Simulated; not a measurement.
# Fe3Pd, PBE0: a self-consistent calculation at fixed positions

Program: an electronic-structure code (development build), plane waves with its own PAW datasets. The cell is strained, with displaced atoms. It was generated, and needn't be a real material.

## Input

Lengths are in Å, energies in eV and positions fractional. Keys for the starting density, mixing and convergence are left out.

```yaml
crystal:
  lattice:
    - [3.861897, -0.005759, -0.052724]
    - [-0.005759, 3.873461, 0.011768]
    - [-0.052724, 0.011768, 3.859316]
  atoms:
    - { symbol: Fe, position: [0.976666, 0.491213, 0.393443], spin: 4.0 }
    - { symbol: Fe, position: [0.475233, 0.00513, 0.466463], spin: 4.0 }
    - { symbol: Fe, position: [0.465768, 0.438392, 0.995752], spin: 4.0 }
    - { symbol: Pd, position: [0.019862, 0.0106, 0.048005], spin: 1.0 }
kpoints:
  mp_grid: { grid: [3, 3, 3], shift: [0, 0, 0] }
magnetization:
  spin_polarized: true
scf:
  occupations: { method: fermi_dirac }
hamiltonian:
  pseudopotentials: { kind: paw }
  xc: pbe0
basis:
  ecutwfc: 420
```

## Result

The hybrid ran on the mesh above. Its free energy and density were then corrected to a 5×5×5 mesh, by adding the change that a PBE run showed between the two meshes.

- Free energy: -20411.1253 eV per cell, -5102.7813 eV per atom (its zero depends on the PAW datasets)
- Valence electrons: 66
- k-points at the start of the run: 14
- Spin: collinear
- Total spin moment of the cell: about 9.7 μB

Electrons near each atom are the smooth valence density's integral over a sphere (radii in Å: Fe 1.40, Pd 1.40). The spheres may overlap, only waves up to 11 Å⁻¹ are summed, and the values aren't ionic charges. The spin moments are the program's own, from other spheres that don't overlap.

| Atom | Electrons | Spin moment, μB |
|---|---|---|
| Fe 1 | 15.68 | 3.15 |
| Fe 2 | 15.52 | 3.22 |
| Fe 3 | 15.58 | 3.19 |
| Pd 4 | 17.71 | 0.25 |

Long-wave Fourier components of the smooth valence density, as the integral over the cell of the density times exp(-iG·r), in electrons:

| h k l | d, Å | Re | Im |
|---|---|---|---|
| 0 1 0 | 3.873 | 1.81 | -6.94 |
| 1 0 0 | 3.861 | 1.08 | -4.58 |
| 0 0 1 | 3.858 | 3.35 | -14.5 |
| 1 0 -1 | 2.767 | 1.50 | 4.69 |
| 0 1 1 | 2.742 | -2.33 | -2.96 |
| 1 -1 0 | 2.738 | 0.08 | -5.49 |
| 1 1 0 | 2.731 | -1.76 | 0.57 |
| 0 1 -1 | 2.725 | -1.19 | -4.89 |
| 1 0 1 | 2.693 | 2.00 | -10.8 |
| 1 -1 -1 | 2.258 | 34.6 | -5.02 |
| 1 1 -1 | 2.245 | 33.9 | 0.98 |
| 1 1 1 | 2.213 | 29.5 | 11.4 |
| 1 -1 1 | 2.209 | 32.0 | 5.54 |
| 0 2 0 | 1.937 | 29.0 | 5.12 |

This state isn't known to be the ground state. The atoms' spin moments are those before the correction to the finer mesh.
